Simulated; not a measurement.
# Co, a composed functional: a self-consistent calculation at fixed positions

Program: an electronic-structure code (development build), plane waves with its own PAW datasets. The system is an isolated atom, molecule or cluster in a periodic box.

## Input

Lengths are in Å, energies in eV and positions fractional. Keys for the starting density, mixing and convergence are left out.

```yaml
crystal:
  lattice:
    - [10.852926, 0.0, 0.0]
    - [0.0, 8.801869, 0.0]
    - [0.0, 0.0, 8.983735]
  atoms:
    - { symbol: Co, position: [0.679319, 0.60498, 0.865298] }
kpoints:
  mp_grid: { grid: [1, 1, 1], shift: [0.0, 0.0, 0.0] }
magnetization:
  spin_polarized: false
scf:
  occupations: { method: fermi_dirac }
  lower_state_search: "off"
hamiltonian:
  pseudopotentials: { kind: paw }
  xc: { exchange: { rpbe: 0.24, pbe: 0.76 }, correlation: pbe }
basis:
  ecutwfc: 420
```

## Result

- Free energy: -5121.0291 eV per cell, -5121.0291 eV per atom (its zero depends on the PAW datasets)
- Energy extrapolated to zero smearing: -5120.7031 eV per cell
- Valence electrons: 17
- k-points at the start of the run: 1
- Spin: not polarised

Electrons near each atom are the smooth valence density's integral over a sphere (radii in Å: Co 1.39). The spheres may overlap, only waves up to 11 Å⁻¹ are summed, and the values aren't ionic charges.

| Atom | Electrons |
|---|---|
| Co 1 | 15.75 |

Long-wave Fourier components of the smooth valence density, as its integral over the cell times exp(-iG·r), in electrons:

| h k l | d, Å | Re | Im |
|---|---|---|---|
| 1 0 0 | 10.853 | -7.09 | 14.9 |
| 0 0 1 | 8.984 | 10.8 | 12.2 |
| 0 1 0 | 8.802 | -12.8 | 9.96 |
| 1 0 1 | 6.920 | -15.2 | 4.38 |
| 1 0 -1 | 6.920 | 6.20 | 14.6 |
| 1 1 0 | 6.836 | -3.38 | -15.4 |
| 1 -1 0 | 6.836 | 14.1 | -7.12 |
| 0 1 1 | 6.287 | -15.3 | -2.90 |
| 0 1 -1 | 6.287 | -1.01 | 15.6 |
| 1 1 1 | 5.440 | 8.98 | -12.3 |
| 1 1 -1 | 5.440 | -13.3 | -7.42 |
| 1 -1 1 | 5.440 | 14.1 | 5.64 |
| 1 -1 -1 | 5.440 | 3.87 | -14.7 |
| 2 0 0 | 5.426 | -9.60 | -11.8 |

This state isn't known to be the ground state.
